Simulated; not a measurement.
# Sn8Co4, r2SCAN: a self-consistent calculation at fixed positions

Program: an electronic-structure code (development build), plane waves with its own PAW datasets. The cell is a slab in vacuum. It was generated, and needn't be a real material.

## Input

Lengths are in Å, energies in eV and positions fractional. Keys for the starting density, mixing and convergence are left out.

```yaml
crystal:
  lattice:
    - [5.271095, 0.0, 0.0]
    - [2.441225, -4.733142, 0.0]
    - [0.0, 0.0, 24.70874044]
  atoms:
    - { symbol: Sn, position: [0.234179, 0.248776, 0.34452094] }
    - { symbol: Sn, position: [0.743257, 0.729421, 0.52872749] }
    - { symbol: Sn, position: [0.59249, 0.576323, 0.40344001] }
    - { symbol: Sn, position: [0.103708, 0.066064, 0.58422048] }
    - { symbol: Sn, position: [0.912062, 0.913746, 0.34400782] }
    - { symbol: Sn, position: [0.422946, 0.432777, 0.52549913] }
    - { symbol: Sn, position: [0.077236, 0.072246, 0.46710357] }
    - { symbol: Sn, position: [0.588984, 0.585838, 0.65599218] }
    - { symbol: Co, position: [0.052886, 0.575302, 0.43420914] }
    - { symbol: Co, position: [0.602933, 0.079744, 0.62019999] }
    - { symbol: Co, position: [0.592396, 0.072906, 0.4347879] }
    - { symbol: Co, position: [0.053664, 0.595347, 0.62165687] }
kpoints:
  mp_grid: { grid: [4, 4, 1], shift: [0.5, 0.5, 0.0] }
magnetization:
  spin_polarized: false
scf:
  occupations: { method: gaussian, width: 0.271 }
  lower_state_search: "off"
hamiltonian:
  pseudopotentials: { kind: paw }
  xc: r2scan
efield:
  axis: 3
  dipole_correction: true
basis:
  ecutwfc: 500
```

## Result

- Free energy: -68830.1787 eV per cell, -5735.8482 eV per atom (its zero depends on the PAW datasets)
- Energy extrapolated to zero smearing: -68829.9971 eV per cell
- Valence electrons: 180
- k-points at the start of the run: 8
- Spin: not polarised

Electrons near each atom are the smooth valence density's integral over a sphere (radii in Å: Sn 1.40, Co 1.39). The spheres may overlap, only waves up to 11 Å⁻¹ are summed, and the values aren't ionic charges.

| Atom | Electrons |
|---|---|
| Sn 1 | 12.18 |
| Sn 2 | 12.29 |
| Sn 3 | 12.25 |
| Sn 4 | 12.23 |
| Sn 5 | 12.20 |
| Sn 6 | 12.23 |
| Sn 7 | 12.28 |
| Sn 8 | 12.15 |
| Co 9 | 16.72 |
| Co 10 | 16.41 |
| Co 11 | 16.67 |
| Co 12 | 16.43 |

Long-wave Fourier components of the smooth valence density, as its integral over the cell times exp(-iG·r), in electrons:

| h k l | d, Å | Re | Im |
|---|---|---|---|
| 0 0 1 | 24.709 | -143 | -0.76 |
| 0 0 2 | 12.354 | 58.0 | 0.91 |
| 0 0 3 | 8.236 | 18.7 | -3.21 |
| 0 0 4 | 6.177 | -47.9 | 11.2 |
| 0 0 5 | 4.942 | 32.5 | -23.0 |
| 0 1 0 | 4.733 | -0.21 | 3.91 |
| 1 0 0 | 4.685 | 4.13 | 8.10 |
| 0 1 1 | 4.649 | -6.76 | -11.3 |
| 0 1 -1 | 4.649 | 6.97 | 5.33 |
| 1 0 1 | 4.603 | -8.94 | -15.5 |
| 1 0 -1 | 4.603 | 2.74 | 2.97 |
| 1 1 0 | 4.524 | -20.8 | 27.0 |
| 1 1 1 | 4.450 | 19.7 | -18.4 |
| 1 1 -1 | 4.450 | 13.2 | -24.6 |

This state isn't known to be the ground state.
